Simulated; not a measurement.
# C2SnBH5, PBE: a self-consistent calculation at fixed positions

Program: an electronic-structure code (development build), plane waves with its own PAW datasets. The system is an isolated atom, molecule or cluster in a periodic box.

## Input

Lengths are in Å, energies in eV and positions fractional. Keys for the starting density, mixing and convergence are left out.

```yaml
crystal:
  lattice:
    - [14.726318, 0.0, 0.0]
    - [0.0, 11.243697, 0.0]
    - [0.0, 0.0, 13.697281]
  atoms:
    - { symbol: C, position: [0.367523481, 0.483075555, 0.61595268] }
    - { symbol: C, position: [0.389568762, 0.521150745, 0.52614073] }
    - { symbol: Sn, position: [0.513134198, 0.450620007, 0.45586058] }
    - { symbol: B, position: [0.610343918, 0.424099946, 0.532466326] }
    - { symbol: H, position: [0.406703335, 0.418440736, 0.655075415] }
    - { symbol: H, position: [0.315808717, 0.522045863, 0.660465505] }
    - { symbol: H, position: [0.345177764, 0.586372754, 0.494302246] }
    - { symbol: H, position: [0.502944759, 0.420974519, 0.339534495] }
    - { symbol: H, position: [0.684191283, 0.413627246, 0.570920749] }
kpoints:
  mp_grid: { grid: [1, 1, 1], shift: [0.0, 0.0, 0.0] }
magnetization:
  spin_polarized: false
scf:
  occupations: { method: fermi_dirac, width: 0.0791 }
  lower_state_search: "off"
hamiltonian:
  pseudopotentials: { kind: paw }
  xc: pbe
basis:
  ecutwfc: 420
```

## Result

- Free energy: -6754.9737 eV per cell, -750.5526 eV per atom (its zero depends on the PAW datasets)
- Energy extrapolated to zero smearing: -6754.9723 eV per cell
- Valence electrons: 30
- k-points at the start of the run: 1
- Spin: not polarised

Electrons near each atom are the smooth valence density's integral over a sphere (radii in Å: C 1.06, Sn 1.40, B 1.15, H 0.66). The spheres may overlap, only waves up to 11 Å⁻¹ are summed, and the values aren't ionic charges.

| Atom | Electrons |
|---|---|
| C 1 | 4.59 |
| C 2 | 4.33 |
| Sn 3 | 12.87 |
| B 4 | 3.02 |
| H 5 | 0.90 |
| H 6 | 0.89 |
| H 7 | 0.88 |
| H 8 | 0.67 |
| H 9 | 0.75 |

Long-wave Fourier components of the smooth valence density, as its integral over the cell times exp(-iG·r), in electrons:

| h k l | d, Å | Re | Im |
|---|---|---|---|
| 1 0 0 | 14.726 | -24.6 | -3.71 |
| 0 0 1 | 13.697 | -26.1 | 1.31 |
| 0 1 0 | 11.244 | -27.1 | -6.07 |
| 1 0 1 | 10.030 | 24.6 | 3.08 |
| 1 0 -1 | 10.030 | 18.6 | 1.81 |
| 1 1 0 | 8.937 | 24.0 | 9.29 |
| 1 -1 0 | 8.937 | 20.4 | -1.71 |
| 0 1 1 | 8.691 | 23.1 | 3.95 |
| 0 1 -1 | 8.691 | 24.1 | 6.51 |
| 1 1 1 | 7.484 | -23.5 | -7.84 |
| 1 1 -1 | 7.484 | -19.2 | -6.82 |
| 1 -1 1 | 7.484 | -21.4 | 1.64 |
| 1 -1 -1 | 7.484 | -14.1 | 2.71 |
| 2 0 0 | 7.363 | 12.9 | 4.23 |

This state isn't known to be the ground state.
